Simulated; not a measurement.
# P3Ag3Ca3, a composed functional: a self-consistent calculation at fixed positions

Program: an electronic-structure code (development build), plane waves with its own PAW datasets. The cell is strained, with displaced atoms. It was generated, and needn't be a real material.

## Input

Lengths are in Å, energies in eV and positions fractional. Keys for the starting density, mixing and convergence are left out.

```yaml
crystal:
  lattice:
    - [7.01603, 0.061408, -0.075716]
    - [-3.454834, 6.064531, 0.045562]
    - [-0.04486, 0.00527, 4.213276]
  atoms:
    - { symbol: P, position: [0.334568, 0.667154, 0.023548] }
    - { symbol: P, position: [0.662658, 0.334809, 0.000375] }
    - { symbol: Ag, position: [0.262341, 0.971489, 0.995166] }
    - { symbol: Ag, position: [0.786813, 0.812665, 0.967309] }
    - { symbol: Ag, position: [0.036481, 0.256291, 0.071444] }
    - { symbol: Ca, position: [0.607924, 0.991067, 0.593738] }
    - { symbol: Ca, position: [0.41154, 0.43045, 0.468196] }
    - { symbol: Ca, position: [0.957834, 0.577292, 0.47293] }
    - { symbol: P, position: [0.011722, 0.01418, 0.54726] }
kpoints:
  mp_grid: { grid: [3, 3, 4], shift: [0.0, 0.0, 0.0] }
magnetization:
  spin_polarized: false
scf:
  occupations: { method: tetrahedron }
  lower_state_search: "off"
hamiltonian:
  pseudopotentials: { kind: paw }
  xc: { exchange: { rpw86: 0.56, pbe: 0.44 }, correlation: pbe }
basis:
  ecutwfc: 420
```

## Result

- Free energy: -30625.5357 eV per cell, -3402.8373 eV per atom (its zero depends on the PAW datasets)
- Valence electrons: 102
- k-points at the start of the run: 19
- Spin: not polarised

Electrons near each atom are the smooth valence density's integral over a sphere (radii in Å: P 1.39, Ag 1.40, Ca 1.40). The spheres may overlap, only waves up to 11 Å⁻¹ are summed, and the values aren't ionic charges.

| Atom | Electrons |
|---|---|
| P 1 | 4.63 |
| P 2 | 4.49 |
| Ag 3 | 18.16 |
| Ag 4 | 18.24 |
| Ag 5 | 18.17 |
| Ca 6 | 8.61 |
| Ca 7 | 8.56 |
| Ca 8 | 8.52 |
| P 9 | 4.70 |

Long-wave Fourier components of the smooth valence density, as the integral over the cell of the density times exp(-iG·r), in electrons:

| h k l | d, Å | Re | Im |
|---|---|---|---|
| 1 0 0 | 6.126 | 13.5 | -1.57 |
| 0 1 0 | 6.095 | 15.9 | 2.22 |
| 1 -1 0 | 6.034 | 11.7 | 3.88 |
| 0 0 1 | 4.213 | 27.2 | -1.26 |
| 1 1 0 | 3.543 | -14.1 | -9.18 |
| 2 -1 0 | 3.507 | -6.41 | 15.6 |
| 1 0 -1 | 3.499 | 19.3 | 2.20 |
| 1 -2 0 | 3.489 | -13.3 | -9.52 |
| 1 -1 -1 | 3.487 | 6.61 | 1.58 |
| 0 1 1 | 3.470 | 10.8 | 10.4 |
| 0 1 -1 | 3.461 | 28.0 | -6.11 |
| 1 0 1 | 3.443 | 6.17 | -11.9 |
| 1 -1 1 | 3.422 | 13.1 | 0.32 |
| 2 0 0 | 3.063 | -3.98 | 4.19 |

This state isn't known to be the ground state.
